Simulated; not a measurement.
# Ce2Ir4B4, PBE: a self-consistent calculation at fixed positions

Program: an electronic-structure code (development build), plane waves with its own PAW datasets. The cell is a known structure type with other elements put in, at an estimated volume. It was generated, and needn't be a real material.

## Input

Lengths are in Å, energies in eV and positions fractional. Keys for the starting density, mixing and convergence are left out.

```yaml
crystal:
  lattice:
    - [3.89484058, 0.0, 0.0]
    - [0.0, 3.89484058, 0.0]
    - [0.0, 0.0, 9.34819026]
  atoms:
    - { symbol: Ce, position: [0.25, 0.25, 0.7474], spin: 1.0 }
    - { symbol: Ce, position: [0.75, 0.75, 0.2526], spin: -1.0 }
    - { symbol: Ir, position: [0.25, 0.25, 0.3724], spin: 1.0 }
    - { symbol: Ir, position: [0.75, 0.75, 0.6276], spin: -1.0 }
    - { symbol: B, position: [0.75, 0.25, 0.5], spin: 0.0 }
    - { symbol: B, position: [0.25, 0.75, 0.5], spin: 0.0 }
    - { symbol: B, position: [0.25, 0.25, 0.1328], spin: 0.0 }
    - { symbol: B, position: [0.75, 0.75, 0.8672], spin: 0.0 }
    - { symbol: Ir, position: [0.75, 0.25, 0.0], spin: 1.0 }
    - { symbol: Ir, position: [0.25, 0.75, 0.0], spin: -1.0 }
kpoints:
  mp_grid: { grid: [5, 5, 2], shift: [0.0, 0.0, 0.0] }
magnetization:
  spin_polarized: true
scf:
  occupations: { method: cold, width: 0.0722 }
hamiltonian:
  pseudopotentials: { kind: paw }
  xc: pbe
basis:
  ecutwfc: 420
```

## Result

- Free energy: -61521.0617 eV per cell, -6152.1062 eV per atom (its zero depends on the PAW datasets)
- Energy extrapolated to zero smearing: -61521.0638 eV per cell
- Valence electrons: 104
- k-points at the start of the run: 18
- Spin: collinear, with every site's spin moment under 0.01 μB

Electrons near each atom are the smooth valence density's integral over a sphere (radii in Å: Ce 1.40, Ir 1.40, B 1.15). The spheres may overlap, only waves up to 11 Å⁻¹ are summed, and the values aren't ionic charges.

| Atom | Electrons |
|---|---|
| Ce 1 | 9.45 |
| Ce 2 | 9.45 |
| Ir 3 | 16.24 |
| Ir 4 | 16.24 |
| B 5 | 2.72 |
| B 6 | 2.72 |
| B 7 | 2.87 |
| B 8 | 2.87 |
| Ir 9 | 16.22 |
| Ir 10 | 16.22 |

Long-wave Fourier components of the smooth valence density, as its integral over the cell times exp(-iG·r), in electrons:

| h k l | d, Å | Re | Im |
|---|---|---|---|
| 0 0 1 | 9.348 | 7.59 | 0.00 |
| 0 0 2 | 4.674 | 14.2 | 0.00 |
| 0 1 1 | 3.595 | -7.29 | 0.00 |
| 0 1 -1 | 3.595 | 7.29 | 0.00 |
| 1 0 1 | 3.595 | -7.29 | 0.00 |
| 1 0 -1 | 3.595 | 7.29 | 0.00 |
| 0 0 3 | 3.116 | 31.3 | 0.00 |
| 0 1 2 | 2.992 | 16.9 | 0.00 |
| 0 1 -2 | 2.992 | -16.9 | 0.00 |
| 1 0 2 | 2.992 | 16.9 | 0.00 |
| 1 0 -2 | 2.992 | -16.9 | 0.00 |
| 1 1 0 | 2.754 | -7.79 | 0.00 |
| 1 -1 0 | 2.754 | 7.79 | 0.00 |
| 1 1 1 | 2.642 | 25.8 | 0.00 |

This state isn't known to be the ground state. An open f shell has many self-consistent states, and a run often ends in a higher one.
